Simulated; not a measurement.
# Hg2In4S8, a composed functional: a self-consistent calculation at fixed positions

Program: an electronic-structure code (development build), plane waves with its own PAW datasets. The cell is strained, with displaced atoms. It was generated, and needn't be a real material.

## Input

Lengths are in Å, energies in eV and positions fractional. Keys for the starting density, mixing and convergence are left out.

```yaml
crystal:
  lattice:
    - [-0.026461, 5.45898, 5.476461]
    - [5.515757, 0.021431, 5.428568]
    - [5.464463, 5.359794, 0.072725]
  atoms:
    - { symbol: Hg, position: [0.988581, 0.031766, 0.977498] }
    - { symbol: Hg, position: [0.231, 0.21421, 0.298243] }
    - { symbol: In, position: [0.627371, 0.651661, 0.632838] }
    - { symbol: In, position: [0.124416, 0.625739, 0.625427] }
    - { symbol: In, position: [0.688028, 0.650194, 0.047608] }
    - { symbol: In, position: [0.67573, 0.055097, 0.660027] }
    - { symbol: S, position: [0.390713, 0.413404, 0.384252] }
    - { symbol: S, position: [0.399727, 0.885721, 0.823231] }
    - { symbol: S, position: [0.415105, 0.395633, 0.80653] }
    - { symbol: S, position: [0.840508, 0.416846, 0.898415] }
    - { symbol: S, position: [0.877348, 0.380906, 0.384011] }
    - { symbol: S, position: [0.875126, 0.846927, 0.861223] }
    - { symbol: S, position: [0.373668, 0.86482, 0.387008] }
    - { symbol: S, position: [0.861854, 0.879918, 0.397694] }
kpoints:
  mp_grid: { grid: [3, 3, 3], shift: [0.0, 0.0, 0.0] }
magnetization:
  spin_polarized: false
scf:
  occupations: { method: gaussian, width: 0.0322 }
  lower_state_search: "off"
hamiltonian:
  pseudopotentials: { kind: paw }
  xc: { exchange: { pbe: 0.37, rpw86: 0.63 }, correlation: pbe }
basis:
  ecutwfc: 420
```

## Result

- Free energy: -57529.5314 eV per cell, -4109.2522 eV per atom (its zero depends on the PAW datasets)
- Energy extrapolated to zero smearing: -57529.5308 eV per cell
- Valence electrons: 140
- k-points at the start of the run: 14
- Spin: not polarised

Electrons near each atom are the smooth valence density's integral over a sphere (radii in Å: Hg 1.40, In 1.40, S 1.32). The spheres may overlap, only waves up to 11 Å⁻¹ are summed, and the values aren't ionic charges.

| Atom | Electrons |
|---|---|
| Hg 1 | 18.52 |
| Hg 2 | 18.81 |
| In 3 | 11.55 |
| In 4 | 11.49 |
| In 5 | 11.95 |
| In 6 | 11.71 |
| S 7 | 5.22 |
| S 8 | 5.43 |
| S 9 | 5.28 |
| S 10 | 5.63 |
| S 11 | 5.39 |
| S 12 | 5.91 |
| S 13 | 5.50 |
| S 14 | 5.42 |

Long-wave Fourier components of the smooth valence density, as the integral over the cell of the density times exp(-iG·r), in electrons:

| h k l | d, Å | Re | Im |
|---|---|---|---|
| 1 0 0 | 6.347 | 7.72 | 6.67 |
| 1 1 1 | 6.307 | -1.44 | -0.88 |
| 0 1 0 | 6.272 | 8.01 | 4.31 |
| 0 0 1 | 6.194 | -2.71 | 10.6 |
| 0 1 1 | 5.503 | -10.1 | -0.10 |
| 1 1 0 | 5.415 | -6.81 | -6.73 |
| 1 0 1 | 5.397 | -5.92 | 8.11 |
| 1 -1 0 | 3.881 | 31.3 | 6.39 |
| 1 2 1 | 3.869 | 31.1 | 0.48 |
| 2 1 1 | 3.866 | 28.3 | -1.11 |
| 1 0 -1 | 3.850 | 32.4 | 15.5 |
| 1 1 2 | 3.826 | 29.8 | -6.63 |
| 0 1 -1 | 3.781 | 30.1 | 1.10 |
| 1 -1 -1 | 3.323 | 25.4 | 13.2 |

This state isn't known to be the ground state.
